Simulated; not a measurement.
# Sb2Sc6Fe, PBE: a self-consistent calculation at fixed positions

Program: an electronic-structure code (development build), plane waves with its own PAW datasets. The cell is a crystal's, with a point defect. It was generated, and needn't be a real material.

## Input

Lengths are in Å, energies in eV and positions fractional. Keys for the starting density, mixing and convergence are left out.

```yaml
crystal:
  lattice:
    - [3.837383, 6.644662, 0.000417]
    - [-3.836593, 6.644206, 9.6e-05]
    - [0.000166, 0.000154, 3.981252]
  atoms:
    - { symbol: Sb, position: [0.243531, 0.764617, 0.977072] }
    - { symbol: Sc, position: [0.750741, 0.003189, 0.014683] }
    - { symbol: Sc, position: [0.993372, 0.250114, 0.029898] }
    - { symbol: Sc, position: [0.341957, 0.321228, 0.029182] }
    - { symbol: Sb, position: [0.679389, 0.637832, 0.008756] }
    - { symbol: Sc, position: [0.602386, 0.416302, 0.504266] }
    - { symbol: Sc, position: [0.377893, 0.002879, 0.530793] }
    - { symbol: Sc, position: [0.010562, 0.604025, 0.483019] }
    - { symbol: Fe, position: [0.986741, 0.988839, 0.520467] }
kpoints:
  mp_grid: { grid: [3, 3, 5], shift: [0.0, 0.0, 0.0] }
magnetization:
  spin_polarized: false
scf:
  occupations: { method: fermi_dirac }
  lower_state_search: "off"
hamiltonian:
  pseudopotentials: { kind: paw }
  xc: pbe
basis:
  ecutwfc: 420
```

## Result

- Free energy: -30266.3500 eV per cell, -3362.9278 eV per atom (its zero depends on the PAW datasets)
- Energy extrapolated to zero smearing: -30266.1606 eV per cell
- Valence electrons: 112
- k-points at the start of the run: 23
- Spin: not polarised

Electrons near each atom are the smooth valence density's integral over a sphere (radii in Å: Sb 1.40, Sc 1.40, Fe 1.40). The spheres may overlap, only waves up to 11 Å⁻¹ are summed, and the values aren't ionic charges.

| Atom | Electrons |
|---|---|
| Sb 1 | 13.19 |
| Sc 2 | 9.59 |
| Sc 3 | 9.59 |
| Sc 4 | 9.63 |
| Sb 5 | 13.33 |
| Sc 6 | 9.51 |
| Sc 7 | 9.45 |
| Sc 8 | 9.45 |
| Fe 9 | 15.66 |

Long-wave Fourier components of the smooth valence density, as its integral over the cell times exp(-iG·r), in electrons:

| h k l | d, Å | Re | Im |
|---|---|---|---|
| 1 0 0 | 6.646 | 9.10 | 0.42 |
| 0 1 0 | 6.645 | 6.63 | 6.55 |
| 1 1 0 | 6.644 | 13.4 | -3.56 |
| 0 0 1 | 3.981 | 8.46 | -0.04 |
| 1 -1 0 | 3.837 | 11.1 | -6.29 |
| 2 1 0 | 3.837 | 13.3 | 3.33 |
| 1 2 0 | 3.836 | 13.6 | 8.90 |
| 1 0 1 | 3.416 | -7.12 | 0.06 |
| 0 1 -1 | 3.415 | -5.97 | -1.17 |
| 1 1 1 | 3.415 | -5.04 | -0.98 |
| 0 1 1 | 3.415 | -12.0 | 6.32 |
| 1 0 -1 | 3.415 | -11.5 | 1.28 |
| 1 1 -1 | 3.415 | -7.41 | -8.09 |
| 2 0 0 | 3.323 | 2.29 | 0.07 |

This state isn't known to be the ground state.
